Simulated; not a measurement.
# MnH2Te4, r2SCAN: a self-consistent calculation at fixed positions

Program: an electronic-structure code (development build), plane waves with its own PAW datasets. The cell is a known structure type with other elements put in, at an estimated volume. It was generated, and needn't be a real material.

## Input

Lengths are in Å, energies in eV and positions fractional. Keys for the starting density, mixing and convergence are left out.

```yaml
crystal:
  lattice:
    - [2.006319, 3.475043, 0.0]
    - [-2.006319, 3.475043, 0.0]
    - [0.0, -2.316695, 12.626492]
  atoms:
    - { symbol: Mn, position: [0.0, 0.0, 0.0] }
    - { symbol: H, position: [0.4249, 0.4249, 0.2747] }
    - { symbol: H, position: [0.5751, 0.5751, 0.7253] }
    - { symbol: Te, position: [0.1333, 0.1333, 0.3999] }
    - { symbol: Te, position: [0.8667, 0.8667, 0.6001] }
    - { symbol: Te, position: [0.2944, 0.2944, 0.8832] }
    - { symbol: Te, position: [0.7056, 0.7056, 0.1168] }
kpoints:
  mp_grid: { grid: [5, 5, 2], shift: [0.0, 0.0, 0.5] }
magnetization:
  spin_polarized: false
scf:
  occupations: { method: gaussian, width: 0.2683 }
  lower_state_search: "off"
hamiltonian:
  pseudopotentials: { kind: paw }
  xc: r2scan
basis:
  ecutwfc: 500
```

## Result

- Free energy: -31908.9891 eV per cell, -4558.4270 eV per atom (its zero depends on the PAW datasets)
- Energy extrapolated to zero smearing: -31908.8296 eV per cell
- Valence electrons: 81
- k-points at the start of the run: 15
- Spin: not polarised

Electrons near each atom are the smooth valence density's integral over a sphere (radii in Å: Mn 1.40, H 0.66, Te 1.40). The spheres may overlap, only waves up to 11 Å⁻¹ are summed, and the values aren't ionic charges.

| Atom | Electrons |
|---|---|
| Mn 1 | 14.29 |
| H 2 | 0.45 |
| H 3 | 0.45 |
| Te 4 | 13.76 |
| Te 5 | 13.76 |
| Te 6 | 14.00 |
| Te 7 | 14.00 |

Long-wave Fourier components of the smooth valence density, as its integral over the cell times exp(-iG·r), in electrons:

| h k l | d, Å | Re | Im |
|---|---|---|---|
| 0 0 1 | 12.627 | 12.3 | 0.00 |
| 0 0 2 | 6.313 | 23.3 | 0.00 |
| 0 0 3 | 4.209 | 6.27 | 0.00 |
| 0 1 0 | 3.461 | 18.1 | 0.00 |
| 1 0 0 | 3.461 | 18.1 | 0.00 |
| 1 1 -1 | 3.461 | 18.1 | 0.00 |
| 0 1 -1 | 3.418 | -7.76 | 0.00 |
| 1 0 -1 | 3.418 | -7.76 | 0.00 |
| 1 1 0 | 3.418 | -7.76 | 0.00 |
| 0 1 1 | 3.262 | -0.17 | 0.00 |
| 1 0 1 | 3.262 | -0.17 | 0.00 |
| 1 1 -2 | 3.262 | -0.17 | 0.00 |
| 0 1 -2 | 3.159 | -17.3 | 0.00 |
| 1 0 -2 | 3.159 | -17.3 | 0.00 |

This state isn't known to be the ground state.
